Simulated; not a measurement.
# Ta2Ge4, a composed functional: a self-consistent calculation at fixed positions

Program: an electronic-structure code (development build), plane waves with its own PAW datasets. The cell is a known structure type with other elements put in, at an estimated volume. It was generated, and needn't be a real material.

## Input

Lengths are in Å, energies in eV and positions fractional. Keys for the starting density, mixing and convergence are left out.

```yaml
crystal:
  lattice:
    - [3.682591, 0.0, 0.0]
    - [0.0, 3.682591, 0.0]
    - [0.0, 0.0, 7.624744]
  atoms:
    - { symbol: Ta, position: [0.0, 0.5, 0.281] }
    - { symbol: Ta, position: [0.5, 0.0, 0.719] }
    - { symbol: Ge, position: [0.0, 0.0, 0.0] }
    - { symbol: Ge, position: [0.5, 0.5, 0.0] }
    - { symbol: Ge, position: [0.0, 0.5, 0.639] }
    - { symbol: Ge, position: [0.5, 0.0, 0.361] }
kpoints:
  mp_grid: { grid: [5, 5, 3], shift: [0.5, 0.5, 0.0] }
magnetization:
  spin_polarized: false
scf:
  occupations: { method: fermi_dirac }
  lower_state_search: "off"
hamiltonian:
  pseudopotentials: { kind: paw }
  xc: { exchange: r2scan, correlation: pbe }
basis:
  ecutwfc: 500
```

## Result

- Free energy: -37093.6746 eV per cell, -6182.2791 eV per atom (its zero depends on the PAW datasets)
- Energy extrapolated to zero smearing: -37093.6319 eV per cell
- Valence electrons: 82
- k-points at the start of the run: 12
- Spin: not polarised

Electrons near each atom are the smooth valence density's integral over a sphere (radii in Å: Ta 1.40, Ge 1.40). The spheres may overlap, only waves up to 11 Å⁻¹ are summed, and the values aren't ionic charges.

| Atom | Electrons |
|---|---|
| Ta 1 | 11.13 |
| Ta 2 | 11.13 |
| Ge 3 | 13.24 |
| Ge 4 | 13.24 |
| Ge 5 | 13.24 |
| Ge 6 | 13.24 |

Long-wave Fourier components of the smooth valence density, as the integral over the cell of the density times exp(-iG·r), in electrons:

| h k l | d, Å | Re | Im |
|---|---|---|---|
| 0 0 1 | 7.625 | 4.79 | 0.00 |
| 0 0 2 | 3.812 | 2.60 | 0.00 |
| 0 1 1 | 3.316 | 0.00 | -1.38 |
| 0 1 -1 | 3.316 | 0.00 | 1.38 |
| 1 0 1 | 3.316 | 0.00 | 1.38 |
| 1 0 -1 | 3.316 | 0.00 | -1.38 |
| 0 1 2 | 2.649 | 0.00 | 13.6 |
| 0 1 -2 | 2.649 | 0.00 | -13.6 |
| 1 0 2 | 2.649 | 0.00 | -13.6 |
| 1 0 -2 | 2.649 | 0.00 | 13.6 |
| 1 1 0 | 2.604 | -10.8 | 0.00 |
| 1 -1 0 | 2.604 | -10.8 | 0.00 |
| 0 0 3 | 2.542 | 38.3 | 0.00 |
| 1 1 1 | 2.464 | 29.9 | 0.00 |

This state isn't known to be the ground state.
